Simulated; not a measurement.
# La4Si4Al8Ru8, r2SCAN: a self-consistent calculation at fixed positions

Program: an electronic-structure code (development build), plane waves with its own PAW datasets. The cell is a crystal's, with a point defect. It was generated, and needn't be a real material.

## Input

Lengths are in Å, energies in eV and positions fractional. Keys for the starting density, mixing and convergence are left out.

```yaml
crystal:
  lattice:
    - [8.871655, -0.088068, -0.012816]
    - [-0.088068, 8.518726, -0.127338]
    - [-0.008616, -0.085607, 5.969639]
  atoms:
    - { symbol: La, position: [0.005328, 0.999231, 0.496472] }
    - { symbol: La, position: [0.995387, 0.493852, 0.505028] }
    - { symbol: La, position: [0.498992, 0.995697, 0.492739] }
    - { symbol: La, position: [0.503139, 0.502737, 0.512107] }
    - { symbol: Si, position: [0.006043, 0.993373, 0.997698] }
    - { symbol: Si, position: [0.999212, 0.498182, 0.995977] }
    - { symbol: Si, position: [0.500542, 0.000675, 0.001462] }
    - { symbol: Si, position: [0.50135, 0.500156, 0.991153] }
    - { symbol: Al, position: [0.245788, 0.251476, 0.265533] }
    - { symbol: Ru, position: [0.260132, 0.744122, 0.249709] }
    - { symbol: Al, position: [0.746972, 0.255257, 0.247307] }
    - { symbol: Al, position: [0.745823, 0.751075, 0.259274] }
    - { symbol: Al, position: [0.253131, 0.246584, 0.733178] }
    - { symbol: Al, position: [0.25988, 0.752385, 0.735648] }
    - { symbol: Al, position: [0.754472, 0.248238, 0.74755] }
    - { symbol: Al, position: [0.743448, 0.7419, 0.751304] }
    - { symbol: Ru, position: [0.999041, 0.244781, 0.994159] }
    - { symbol: Ru, position: [0.003769, 0.757824, 0.997494] }
    - { symbol: Ru, position: [0.498136, 0.240312, 0.00858] }
    - { symbol: Ru, position: [0.496923, 0.74647, 0.009328] }
    - { symbol: Ru, position: [0.254465, 0.993482, 0.001184] }
    - { symbol: Ru, position: [0.253489, 0.495245, 0.996882] }
    - { symbol: Al, position: [0.753156, 0.001033, 0.998778] }
    - { symbol: Ru, position: [0.75156, 0.494722, 0.989692] }
kpoints:
  mp_grid: { grid: [2, 2, 3], shift: [0.5, 0.0, 0.5] }
magnetization:
  spin_polarized: false
scf:
  occupations: { method: cold, width: 0.0929 }
  lower_state_search: "off"
hamiltonian:
  pseudopotentials: { kind: paw }
  xc: r2scan
basis:
  ecutwfc: 500
```

## Result

- Free energy: -79069.7005 eV per cell, -3294.5709 eV per atom (its zero depends on the PAW datasets)
- Energy extrapolated to zero smearing: -79069.7036 eV per cell
- Valence electrons: 212
- k-points at the start of the run: 6
- Spin: not polarised

Electrons near each atom are the smooth valence density's integral over a sphere (radii in Å: La 1.40, Si 1.40, Al 1.40, Ru 1.40). The spheres may overlap, only waves up to 11 Å⁻¹ are summed, and the values aren't ionic charges.

| Atom | Electrons |
|---|---|
| La 1 | 8.17 |
| La 2 | 8.17 |
| La 3 | 8.18 |
| La 4 | 8.19 |
| Si 5 | 5.00 |
| Si 6 | 4.60 |
| Si 7 | 4.88 |
| Si 8 | 4.77 |
| Al 9 | 2.09 |
| Ru 10 | 15.06 |
| Al 11 | 2.15 |
| Al 12 | 2.07 |
| Al 13 | 2.10 |
| Al 14 | 2.12 |
| Al 15 | 2.16 |
| Al 16 | 2.13 |
| Ru 17 | 15.58 |
| Ru 18 | 15.63 |
| Ru 19 | 15.62 |
| Ru 20 | 15.68 |
| Ru 21 | 15.55 |
| Ru 22 | 15.49 |
| Al 23 | 2.55 |
| Ru 24 | 15.56 |

Long-wave Fourier components of the smooth valence density, as its integral over the cell times exp(-iG·r), in electrons:

| h k l | d, Å | Re | Im |
|---|---|---|---|
| 1 0 0 | 8.870 | -1.81 | -25.8 |
| 0 1 0 | 8.515 | -11.3 | 12.4 |
| 1 -1 0 | 6.206 | -12.8 | -10.8 |
| 1 1 0 | 6.081 | 13.7 | -14.4 |
| 0 0 1 | 5.968 | 78.2 | -11.1 |
| 1 0 -1 | 4.959 | 11.8 | -14.6 |
| 0 1 -1 | 4.956 | -21.8 | 1.90 |
| 1 0 1 | 4.944 | -12.7 | -9.07 |
| 0 1 1 | 4.821 | 2.00 | -2.41 |
| 2 0 0 | 4.435 | 24.0 | 3.07 |
| 1 -1 1 | 4.343 | 0.71 | 0.43 |
| 1 1 -1 | 4.310 | 0.97 | 0.47 |
| 1 -1 -1 | 4.261 | -2.25 | -22.7 |
| 0 2 0 | 4.257 | 1.35 | 0.86 |

This state isn't known to be the ground state.
